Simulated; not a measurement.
# Cu4Ga4O8, r2SCAN: a self-consistent calculation at fixed positions

Program: an electronic-structure code (development build), plane waves with its own PAW datasets. The cell is strained, with displaced atoms. It was generated, and needn't be a real material.

## Input

Lengths are in Å, energies in eV and positions fractional. Keys for the starting density, mixing and convergence are left out.

```yaml
crystal:
  lattice:
    - [5.541198, -0.020432, 0.078509]
    - [-0.024735, 6.798637, -0.013439]
    - [0.075836, -0.010723, 5.43031]
  atoms:
    - { symbol: Cu, position: [0.445691, 0.12768, 0.500715] }
    - { symbol: Cu, position: [0.561933, 0.87052, 0.001966] }
    - { symbol: Cu, position: [0.054613, 0.627315, 0.005095] }
    - { symbol: Cu, position: [0.938168, 0.369449, 0.508655] }
    - { symbol: Ga, position: [0.071754, 0.119766, 0.004258] }
    - { symbol: Ga, position: [0.928253, 0.876922, 0.504017] }
    - { symbol: Ga, position: [0.42171, 0.620346, 0.496399] }
    - { symbol: Ga, position: [0.578346, 0.373455, 0.005961] }
    - { symbol: O, position: [0.401278, 0.138673, 0.906065] }
    - { symbol: O, position: [0.596096, 0.855087, 0.408085] }
    - { symbol: O, position: [0.09504, 0.635883, 0.405515] }
    - { symbol: O, position: [0.905706, 0.354103, 0.91274] }
    - { symbol: O, position: [0.434752, 0.601361, 0.852636] }
    - { symbol: O, position: [0.55807, 0.402652, 0.348609] }
    - { symbol: O, position: [0.056139, 0.10112, 0.359153] }
    - { symbol: O, position: [0.935007, 0.90091, 0.840916] }
kpoints:
  mp_grid: { grid: [3, 3, 4], shift: [0.5, 0.0, 0.5] }
magnetization:
  spin_polarized: false
scf:
  occupations: { method: fermi_dirac }
  lower_state_search: "off"
hamiltonian:
  pseudopotentials: { kind: paw }
  xc: r2scan
basis:
  ecutwfc: 500
```

## Result

- Free energy: -46234.4914 eV per cell, -2889.6557 eV per atom (its zero depends on the PAW datasets)
- Energy extrapolated to zero smearing: -46234.4378 eV per cell
- Valence electrons: 176
- k-points at the start of the run: 18
- Spin: not polarised

Electrons near each atom are the smooth valence density's integral over a sphere (radii in Å: Cu 1.40, Ga 1.40, O 0.95). The spheres may overlap, only waves up to 11 Å⁻¹ are summed, and the values aren't ionic charges.

| Atom | Electrons |
|---|---|
| Cu 1 | 18.35 |
| Cu 2 | 18.37 |
| Cu 3 | 18.35 |
| Cu 4 | 18.39 |
| Ga 5 | 12.80 |
| Ga 6 | 12.96 |
| Ga 7 | 12.90 |
| Ga 8 | 12.80 |
| O 9 | 5.71 |
| O 10 | 5.70 |
| O 11 | 5.70 |
| O 12 | 5.73 |
| O 13 | 5.68 |
| O 14 | 5.74 |
| O 15 | 5.72 |
| O 16 | 5.74 |

Long-wave Fourier components of the smooth valence density, as the integral over the cell of the density times exp(-iG·r), in electrons:

| h k l | d, Å | Re | Im |
|---|---|---|---|
| 0 1 0 | 6.798 | 0.18 | -0.28 |
| 1 0 0 | 5.540 | 0.53 | 1.47 |
| 0 0 1 | 5.429 | -0.30 | -0.29 |
| 1 -1 0 | 4.310 | -11.4 | 0.59 |
| 1 1 0 | 4.279 | -10.4 | 0.50 |
| 0 1 -1 | 4.250 | 0.18 | 11.3 |
| 0 1 1 | 4.234 | -0.44 | 13.2 |
| 1 0 1 | 3.933 | -0.18 | 1.74 |
| 1 0 -1 | 3.824 | 0.56 | -0.59 |
| 1 -1 1 | 3.416 | -1.18 | 0.31 |
| 0 2 0 | 3.399 | 0.44 | -0.33 |
| 1 1 1 | 3.393 | -1.55 | -0.26 |
| 1 -1 -1 | 3.336 | 1.30 | 0.70 |
| 1 1 -1 | 3.329 | -0.74 | 0.71 |

This state isn't known to be the ground state.
